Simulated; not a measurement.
# Al4Pt2, PBE: a self-consistent calculation at fixed positions

Program: an electronic-structure code (development build), plane waves with its own PAW datasets. The cell is a crystal's, with a point defect. It was generated, and needn't be a real material.

## Input

Lengths are in Å, energies in eV and positions fractional. Keys for the starting density, mixing and convergence are left out.

```yaml
crystal:
  lattice:
    - [-2.992556, 6.056229, 3.180874]
    - [2.977999, 0.075152, 3.016014]
    - [2.934048, 2.939309, 0.119103]
  atoms:
    - { symbol: Al, position: [0.022968, 0.970411, 0.996729] }
    - { symbol: Pt, position: [0.514201, 0.43393, 0.049015] }
    - { symbol: Al, position: [0.148768, 0.399849, 0.239721] }
    - { symbol: Pt, position: [0.619777, 0.877393, 0.213127] }
    - { symbol: Al, position: [0.387814, 0.175999, 0.696853] }
    - { symbol: Al, position: [0.863616, 0.683475, 0.807642] }
kpoints:
  mp_grid: { grid: [3, 5, 5], shift: [0.0, 0.5, 0.5] }
magnetization:
  spin_polarized: false
scf:
  occupations: { method: fermi_dirac }
  lower_state_search: "off"
hamiltonian:
  pseudopotentials: { kind: paw }
  xc: pbe
basis:
  ecutwfc: 420
```

## Result

- Free energy: -27195.0692 eV per cell, -4532.5115 eV per atom (its zero depends on the PAW datasets)
- Energy extrapolated to zero smearing: -27195.0247 eV per cell
- Valence electrons: 48
- k-points at the start of the run: 38
- Spin: not polarised

Electrons near each atom are the smooth valence density's integral over a sphere (radii in Å: Al 1.40, Pt 1.40). The spheres may overlap, only waves up to 11 Å⁻¹ are summed, and the values aren't ionic charges.

| Atom | Electrons |
|---|---|
| Al 1 | 2.50 |
| Pt 2 | 17.63 |
| Al 3 | 2.24 |
| Pt 4 | 17.33 |
| Al 5 | 2.58 |
| Al 6 | 2.25 |

Long-wave Fourier components of the smooth valence density, as its integral over the cell times exp(-iG·r), in electrons:

| h k l | d, Å | Re | Im |
|---|---|---|---|
| 1 0 0 | 7.031 | -24.8 | 10.7 |
| 0 1 1 | 3.590 | -1.78 | -6.40 |
| 0 1 0 | 3.555 | -2.20 | 3.31 |
| 2 0 0 | 3.515 | 13.6 | -13.9 |
| 1 1 1 | 3.503 | 9.77 | 11.6 |
| 1 0 1 | 3.489 | -4.62 | 15.1 |
| 1 -1 0 | 3.389 | 11.3 | 5.19 |
| 0 0 1 | 3.322 | 14.8 | -14.5 |
| 1 1 0 | 2.992 | -1.39 | 3.89 |
| 2 0 1 | 2.959 | -1.61 | -8.21 |
| 1 -1 -1 | 2.959 | -0.73 | -0.57 |
| 2 1 1 | 2.820 | -14.6 | -8.16 |
| 2 -1 0 | 2.717 | -14.0 | -1.93 |
| 1 0 -1 | 2.677 | -16.7 | -7.28 |

This state isn't known to be the ground state.
